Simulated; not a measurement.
# Sc, HSE06: a self-consistent calculation at fixed positions

Program: an electronic-structure code (development build), plane waves with its own PAW datasets. The system is an isolated atom, molecule or cluster in a periodic box.

## Input

Lengths are in Å, energies in eV and positions fractional. Keys for the starting density, mixing and convergence are left out.

```yaml
crystal:
  lattice:
    - [8.149802, 0.0, 0.0]
    - [0.0, 7.998119, 0.0]
    - [0.0, 0.0, 8.642822]
  atoms:
    - { symbol: Sc, position: [0.5, 0.5, 0.5], spin: 1.0 }
kpoints:
  mp_grid: { grid: [1, 1, 1], shift: [0, 0, 0] }
magnetization:
  spin_polarized: true
scf:
  occupations: { method: fermi_dirac }
hamiltonian:
  pseudopotentials: { kind: paw }
  xc: hse06
basis:
  ecutwfc: 420
```

## Result

- Free energy: -2132.5124 eV per cell, -2132.5124 eV per atom (its zero depends on the PAW datasets)
- Energy extrapolated to zero smearing: -2132.5124 eV per cell
- Valence electrons: 11
- k-points at the start of the run: 1
- Spin: collinear
- Total spin moment of the cell: about 1.0 μB

Electrons near each atom are the smooth valence density's integral over a sphere (radii in Å: Sc 1.40). The spheres may overlap, only waves up to 11 Å⁻¹ are summed, and the values aren't ionic charges. The spin moments are the program's own, from other spheres that don't overlap.

| Atom | Electrons | Spin moment, μB |
|---|---|---|
| Sc 1 | 9.20 | 1.00 |

Long-wave Fourier components of the smooth valence density, as its integral over the cell times exp(-iG·r), in electrons:

| h k l | d, Å | Re | Im |
|---|---|---|---|
| 0 0 1 | 8.643 | -9.91 | 0.00 |
| 1 0 0 | 8.150 | -9.79 | 0.00 |
| 0 1 0 | 7.998 | -9.75 | 0.00 |
| 1 0 1 | 5.929 | 8.98 | 0.00 |
| 1 0 -1 | 5.929 | 8.98 | 0.00 |
| 0 1 1 | 5.870 | 8.97 | 0.00 |
| 0 1 -1 | 5.870 | 8.97 | 0.00 |
| 1 1 0 | 5.708 | 8.88 | 0.00 |
| 1 -1 0 | 5.708 | 8.88 | 0.00 |
| 1 1 1 | 4.763 | -8.25 | 0.00 |
| 1 1 -1 | 4.763 | -8.25 | 0.00 |
| 1 -1 1 | 4.763 | -8.25 | 0.00 |
| 1 -1 -1 | 4.763 | -8.25 | 0.00 |
| 0 0 2 | 4.321 | 7.91 | 0.00 |

This state isn't known to be the ground state.
